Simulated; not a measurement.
# C, r2SCAN: a self-consistent calculation at fixed positions

Program: an electronic-structure code (development build), plane waves with its own PAW datasets. The cell is a known structure type with other elements put in, at an estimated volume. It was generated, and needn't be a real material.

## Input

Lengths are in Å, energies in eV and positions fractional. Keys for the starting density, mixing and convergence are left out.

```yaml
crystal:
  lattice:
    - [0.0, 1.537128, 1.537128]
    - [1.537128, 0.0, 1.537128]
    - [1.537128, 1.537128, 0.0]
  atoms:
    - { symbol: C, position: [0.0, 0.0, 0.0] }
kpoints:
  mp_grid: { grid: [10, 10, 10], shift: [0.0, 0.0, 0.0] }
magnetization:
  spin_polarized: false
scf:
  occupations: { method: fermi_dirac }
  lower_state_search: "off"
hamiltonian:
  pseudopotentials: { kind: paw }
  xc: r2scan
basis:
  ecutwfc: 500
```

## Result

- Free energy: -246.8426 eV per cell, -246.8426 eV per atom (its zero depends on the PAW datasets)
- Energy extrapolated to zero smearing: -246.8337 eV per cell
- Valence electrons: 4
- k-points at the start of the run: 47
- Spin: not polarised

Electrons near each atom are the smooth valence density's integral over a sphere (radii in Å: C 1.06). The spheres may overlap, only waves up to 11 Å⁻¹ are summed, and the values aren't ionic charges.

| Atom | Electrons |
|---|---|
| C 1 | 3.34 |

Long-wave Fourier components of the smooth valence density, as its integral over the cell times exp(-iG·r), in electrons:

| h k l | d, Å | Re | Im |
|---|---|---|---|
| 0 0 1 | 1.775 | 0.76 | 0.00 |
| 0 1 0 | 1.775 | 0.76 | 0.00 |
| 1 0 0 | 1.775 | 0.76 | 0.00 |
| 1 1 1 | 1.775 | 0.76 | 0.00 |
| 0 1 1 | 1.537 | 0.43 | 0.00 |
| 1 0 1 | 1.537 | 0.43 | 0.00 |
| 1 1 0 | 1.537 | 0.43 | 0.00 |
| 0 1 -1 | 1.087 | 0.04 | 0.00 |
| 1 0 -1 | 1.087 | 0.04 | 0.00 |
| 1 1 2 | 1.087 | 0.04 | 0.00 |
| 1 2 1 | 1.087 | 0.04 | 0.00 |
| 1 -1 0 | 1.087 | 0.04 | 0.00 |
| 2 1 1 | 1.087 | 0.04 | 0.00 |
| 0 1 2 | 0.927 | -0.02 | 0.00 |

This state isn't known to be the ground state.
